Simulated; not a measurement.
# O4W2, PBE with spin-orbit coupling: a self-consistent calculation at fixed positions

Program: an electronic-structure code (development build), plane waves with its own PAW datasets. The cell is a known structure type with other elements put in, at an estimated volume. It was generated, and needn't be a real material.

## Input

Lengths are in Å, energies in eV and positions fractional. Keys for the starting density, mixing and convergence are left out.

```yaml
crystal:
  lattice:
    - [4.6770292, 0.0, 0.0]
    - [0.0, 4.6770292, 0.0]
    - [0.0, 0.0, 3.01597247]
  atoms:
    - { symbol: O, position: [0.3053, 0.3053, 0.0] }
    - { symbol: O, position: [0.1947, 0.8053, 0.5] }
    - { symbol: O, position: [0.6947, 0.6947, 0.0] }
    - { symbol: O, position: [0.8053, 0.1947, 0.5] }
    - { symbol: W, position: [0.0, 0.0, 0.0], spin: 1, spin_axis: [1.0, 0.0, 0.0] }
    - { symbol: W, position: [0.5, 0.5, 0.5], spin: 1, spin_axis: [1.0, 0.0, 0.0] }
kpoints:
  mp_grid: { grid: [4, 4, 6], shift: [0.0, 0.0, 0.5] }
magnetization:
  noncollinear: true
  spin_orbit: true
scf:
  occupations: { method: cold, width: 0.0277 }
hamiltonian:
  pseudopotentials: { kind: paw_fr }
  xc: pbe
basis:
  ecutwfc: 420
```

## Result

- Free energy: -23088.4618 eV per cell, -3848.0770 eV per atom (its zero depends on the PAW datasets)
- Energy extrapolated to zero smearing: -23088.4620 eV per cell
- Valence electrons: 52
- k-points at the start of the run: 27
- Spin: spinor wavefunctions
- Total spin moment of the cell: about (0.1, 0.0, 0.0) μB

Electrons near each atom are the smooth valence density's integral over a sphere (radii in Å: O 0.95, W 1.40). The spheres may overlap, only waves up to 11 Å⁻¹ are summed, and the values aren't ionic charges. The spin moments are the program's own, under a smooth weight round each atom that overlaps its neighbours', so an atom can show some of a neighbour's spin and they needn't add up to the total.

| Atom | Electrons | Spin moment (x, y, z), μB |
|---|---|---|
| O 1 | 5.86 | 0.01, 0.00, 0.00 |
| O 2 | 5.86 | 0.01, 0.00, 0.00 |
| O 3 | 5.86 | 0.01, 0.00, 0.00 |
| O 4 | 5.86 | 0.01, 0.00, 0.00 |
| W 5 | 13.15 | 0.04, 0.03, 0.00 |
| W 6 | 13.15 | 0.04, -0.03, 0.00 |

Long-wave Fourier components of the smooth valence density, as its integral over the cell times exp(-iG·r), in electrons:

| h k l | d, Å | Re | Im |
|---|---|---|---|
| 1 1 0 | 3.307 | 18.1 | 0.00 |
| 1 -1 0 | 3.307 | 18.1 | 0.00 |
| 0 1 1 | 2.535 | 6.50 | 0.00 |
| 0 1 -1 | 2.535 | 6.50 | 0.00 |
| 1 0 1 | 2.535 | 6.50 | 0.00 |
| 1 0 -1 | 2.535 | 6.50 | 0.00 |
| 0 2 0 | 2.338 | -0.70 | 0.00 |
| 2 0 0 | 2.338 | -0.70 | 0.00 |
| 1 1 1 | 2.228 | -12.2 | 0.00 |
| 1 1 -1 | 2.228 | -12.2 | 0.00 |
| 1 -1 1 | 2.228 | 12.2 | 0.00 |
| 1 -1 -1 | 2.228 | 12.2 | 0.00 |
| 1 2 0 | 2.092 | 7.83 | 0.00 |
| 1 -2 0 | 2.092 | -7.83 | 0.00 |

This state isn't known to be the ground state.
